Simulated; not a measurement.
# O4S2Sc4, a composed functional: a self-consistent calculation at fixed positions

Program: an electronic-structure code (development build), plane waves with its own PAW datasets. The cell is a crystal's, with a point defect. It was generated, and needn't be a real material.

## Input

Lengths are in Å, energies in eV and positions fractional. Keys for the starting density, mixing and convergence are left out.

```yaml
crystal:
  lattice:
    - [1.718155, 3.033541, -0.001226]
    - [-1.781632, 3.07019, 0.031403]
    - [-0.116056, 0.061972, 12.689085]
  atoms:
    - { symbol: O, position: [0.366195, 0.327737, 0.065404] }
    - { symbol: O, position: [0.666325, 0.668096, 0.56695] }
    - { symbol: O, position: [0.339544, 0.354874, 0.426784] }
    - { symbol: O, position: [0.664863, 0.696154, 0.925048] }
    - { symbol: S, position: [0.992998, 0.963725, 0.24887] }
    - { symbol: Sc, position: [0.008626, 0.991113, 0.743939] }
    - { symbol: Sc, position: [0.363234, 0.292258, 0.886969] }
    - { symbol: S, position: [0.706867, 0.636743, 0.399831] }
    - { symbol: Sc, position: [0.381038, 0.264938, 0.606652] }
    - { symbol: Sc, position: [0.653662, 0.671575, 0.101901] }
kpoints:
  mp_grid: { grid: [6, 6, 2], shift: [0.0, 0.5, 0.0] }
magnetization:
  spin_polarized: false
scf:
  occupations: { method: fermi_dirac }
  lower_state_search: "off"
hamiltonian:
  pseudopotentials: { kind: paw }
  xc: { exchange: { pbe: 0.28, rpw86: 0.72 }, correlation: vwn5 }
basis:
  ecutwfc: 420
```

## Result

- Free energy: -12868.1485 eV per cell, -1286.8149 eV per atom (its zero depends on the PAW datasets)
- Energy extrapolated to zero smearing: -12868.0246 eV per cell
- Valence electrons: 80
- k-points at the start of the run: 36
- Spin: not polarised

Electrons near each atom are the smooth valence density's integral over a sphere (radii in Å: O 0.95, S 1.32, Sc 1.40). The spheres may overlap, only waves up to 11 Å⁻¹ are summed, and the values aren't ionic charges.

| Atom | Electrons |
|---|---|
| O 1 | 5.80 |
| O 2 | 5.75 |
| O 3 | 5.61 |
| O 4 | 5.80 |
| S 5 | 5.30 |
| Sc 6 | 10.00 |
| Sc 7 | 10.24 |
| S 8 | 5.16 |
| Sc 9 | 10.22 |
| Sc 10 | 9.89 |

Long-wave Fourier components of the smooth valence density, as the integral over the cell of the density times exp(-iG·r), in electrons:

| h k l | d, Å | Re | Im |
|---|---|---|---|
| 0 0 1 | 12.687 | 3.23 | 8.69 |
| 0 0 2 | 6.343 | 7.39 | -4.35 |
| 0 0 3 | 4.229 | -1.50 | -1.00 |
| 0 0 4 | 3.172 | -13.8 | -2.32 |
| 0 1 0 | 3.063 | -6.58 | -3.64 |
| 1 1 0 | 3.051 | -11.3 | 4.69 |
| 1 0 0 | 3.009 | -14.3 | -1.28 |
| 0 1 1 | 2.991 | 5.03 | 8.43 |
| 1 1 1 | 2.973 | -5.48 | -1.55 |
| 0 1 -1 | 2.963 | -6.96 | -2.53 |
| 1 1 -1 | 2.960 | 2.11 | -2.73 |
| 1 0 -1 | 2.935 | -7.09 | 1.29 |
| 1 0 1 | 2.920 | 1.70 | 3.07 |
| 0 1 2 | 2.781 | -12.3 | -0.98 |

This state isn't known to be the ground state.
